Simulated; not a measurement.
# CeN, BLYP: a self-consistent calculation at fixed positions

Program: an electronic-structure code (development build), plane waves with its own PAW datasets. The cell is a known structure type with other elements put in, at an estimated volume. It was generated, and needn't be a real material.

## Input

Lengths are in Å, energies in eV and positions fractional. Keys for the starting density, mixing and convergence are left out.

```yaml
crystal:
  lattice:
    - [0.0, 2.538467, 2.538467]
    - [2.538467, 0.0, 2.538467]
    - [2.538467, 2.538467, 0.0]
  atoms:
    - { symbol: Ce, position: [0.0, 0.0, 0.0] }
    - { symbol: "N", position: [0.5, 0.5, 0.5] }
kpoints:
  mp_grid: { grid: [6, 6, 6], shift: [0.0, 0.0, 0.0] }
magnetization:
  spin_polarized: false
scf:
  occupations: { method: fermi_dirac }
  lower_state_search: "off"
hamiltonian:
  pseudopotentials: { kind: paw }
  xc: blyp
basis:
  ecutwfc: 420
```

## Result

- Free energy: -6983.1968 eV per cell, -3491.5984 eV per atom (its zero depends on the PAW datasets)
- Energy extrapolated to zero smearing: -6983.1451 eV per cell
- Valence electrons: 17
- k-points at the start of the run: 16
- Spin: not polarised

Electrons near each atom are the smooth valence density's integral over a sphere (radii in Å: Ce 1.40, N 1.02). The spheres may overlap, only waves up to 11 Å⁻¹ are summed, and the values aren't ionic charges.

| Atom | Electrons |
|---|---|
| Ce 1 | 9.44 |
| N 2 | 4.82 |

Long-wave Fourier components of the smooth valence density, as its integral over the cell times exp(-iG·r), in electrons:

| h k l | d, Å | Re | Im |
|---|---|---|---|
| 0 1 0 | 2.931 | 0.96 | 0.00 |
| 1 0 0 | 2.931 | 0.96 | 0.00 |
| 1 1 1 | 2.931 | 0.96 | 0.00 |
| 0 0 1 | 2.931 | 0.96 | 0.00 |
| 0 1 1 | 2.538 | 6.27 | 0.00 |
| 1 0 1 | 2.538 | 6.27 | 0.00 |
| 1 1 0 | 2.538 | 6.27 | 0.00 |
| 1 -1 0 | 1.795 | 2.39 | 0.00 |
| 1 2 1 | 1.795 | 2.39 | 0.00 |
| 2 1 1 | 1.795 | 2.39 | 0.00 |
| 0 1 -1 | 1.795 | 2.39 | 0.00 |
| 1 0 -1 | 1.795 | 2.39 | 0.00 |
| 1 1 2 | 1.795 | 2.39 | 0.00 |
| 0 2 1 | 1.531 | -1.15 | 0.00 |

This state isn't known to be the ground state.
